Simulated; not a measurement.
# CaTe, HSE06 with spin-orbit coupling: a self-consistent calculation at fixed positions

Program: an electronic-structure code (development build), plane waves with its own PAW datasets. The cell is a known structure type with other elements put in, at an estimated volume. It was generated, and needn't be a real material.

## Input

Lengths are in Å, energies in eV and positions fractional. Keys for the starting density, mixing and convergence are left out.

```yaml
crystal:
  lattice:
    - [0.0, 3.144528, 3.144528]
    - [3.144528, 0.0, 3.144528]
    - [3.144528, 3.144528, 0.0]
  atoms:
    - { symbol: Ca, position: [0.0, 0.0, 0.0] }
    - { symbol: Te, position: [0.5, 0.5, 0.5] }
kpoints:
  mp_grid: { grid: [3, 3, 3], shift: [0, 0, 0] }
magnetization:
  noncollinear: true
  spin_orbit: true
scf:
  occupations: { method: fermi_dirac }
hamiltonian:
  pseudopotentials: { kind: paw_fr }
  xc: hse06
basis:
  ecutwfc: 420
```

## Result

The hybrid ran on the mesh above. Its free energy and density were then corrected to a 5×5×5 mesh, by adding the change that a PBE run showed between the two meshes.

- Free energy: -8803.4272 eV per cell, -4401.7136 eV per atom (its zero depends on the PAW datasets)
- Valence electrons: 26
- k-points at the start of the run: 4
- Spin: spinor wavefunctions, with every site's spin moment under 0.01 μB

Electrons near each atom are the smooth valence density's integral over a sphere (radii in Å: Ca 1.40, Te 1.40). The spheres may overlap, only waves up to 11 Å⁻¹ are summed, and the values aren't ionic charges.

| Atom | Electrons |
|---|---|
| Ca 1 | 8.37 |
| Te 2 | 14.28 |

Long-wave Fourier components of the smooth valence density, as its integral over the cell times exp(-iG·r), in electrons:

| h k l | d, Å | Re | Im |
|---|---|---|---|
| 0 0 1 | 3.631 | -4.59 | 0.00 |
| 0 1 0 | 3.631 | -4.59 | 0.00 |
| 1 0 0 | 3.631 | -4.59 | 0.00 |
| 1 1 1 | 3.631 | -4.59 | 0.00 |
| 0 1 1 | 3.144 | 15.6 | 0.00 |
| 1 0 1 | 3.144 | 15.6 | 0.00 |
| 1 1 0 | 3.144 | 15.6 | 0.00 |
| 0 1 -1 | 2.224 | 10.9 | 0.00 |
| 1 0 -1 | 2.224 | 10.9 | 0.00 |
| 1 -1 0 | 2.224 | 10.9 | 0.00 |
| 1 1 2 | 2.224 | 10.9 | 0.00 |
| 1 2 1 | 2.224 | 10.9 | 0.00 |
| 2 1 1 | 2.224 | 10.9 | 0.00 |
| 0 1 2 | 1.896 | -2.16 | 0.00 |

This state isn't known to be the ground state.
